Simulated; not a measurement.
# Si2Yb, r2SCANh: a self-consistent calculation at fixed positions

Program: an electronic-structure code (development build), plane waves with its own PAW datasets. The cell is a known structure type with other elements put in, then strained and with its atoms displaced. It was generated, and needn't be a real material.

## Input

Lengths are in Å, energies in eV and positions fractional. Keys for the starting density, mixing and convergence are left out.

```yaml
crystal:
  lattice:
    - [1.846167, 3.221129, -0.003249]
    - [-1.913346, 3.259915, -0.008672]
    - [0.005836, -0.007407, 4.071661]
  atoms:
    - { symbol: Si, position: [0.380459, 0.347555, 0.49045] }
    - { symbol: Si, position: [0.692834, 0.625581, 0.479891] }
    - { symbol: Yb, position: [0.032292, 0.990321, 0.00503] }
kpoints:
  mp_grid: { grid: [3, 3, 3], shift: [0, 0, 0] }
magnetization:
  spin_polarized: false
scf:
  occupations: { method: fermi_dirac }
hamiltonian:
  pseudopotentials: { kind: paw }
  xc: r2scanh
basis:
  ecutwfc: 500
```

## Result

The hybrid ran on the mesh above. Its free energy and density were then corrected to a 6×6×5 mesh, by adding the change that an r2SCAN run showed between the two meshes.

- Free energy: -15081.6399 eV per cell, -5027.2133 eV per atom (its zero depends on the PAW datasets)
- Valence electrons: 32
- k-points at the start of the run: 14
- Spin: not polarised

Electrons near each atom are the smooth valence density's integral over a sphere (radii in Å: Si 1.40, Yb 1.40). The spheres may overlap, only waves up to 11 Å⁻¹ are summed, and the values aren't ionic charges.

| Atom | Electrons |
|---|---|
| Si 1 | 4.17 |
| Si 2 | 4.18 |
| Yb 3 | 22.28 |

Long-wave Fourier components of the smooth valence density, as its integral over the cell times exp(-iG·r), in electrons:

| h k l | d, Å | Re | Im |
|---|---|---|---|
| 0 0 1 | 4.072 | 15.1 | -1.01 |
| 0 1 0 | 3.281 | 15.4 | 0.89 |
| 1 1 0 | 3.240 | 16.4 | -2.34 |
| 1 0 0 | 3.223 | 15.3 | -3.10 |
| 0 1 -1 | 2.560 | 15.6 | 1.36 |
| 0 1 1 | 2.549 | 15.6 | 0.59 |
| 1 1 -1 | 2.540 | 14.9 | -1.69 |
| 1 1 1 | 2.531 | 14.7 | -2.55 |
| 1 0 1 | 2.528 | 15.0 | -3.51 |
| 1 0 -1 | 2.526 | 15.1 | -2.71 |
| 0 0 2 | 2.036 | 12.2 | -0.72 |
| 1 2 0 | 1.890 | 10.9 | -0.89 |
| 1 -1 0 | 1.879 | 10.6 | -2.84 |
| 2 1 0 | 1.856 | 10.0 | -3.59 |

This state isn't known to be the ground state.
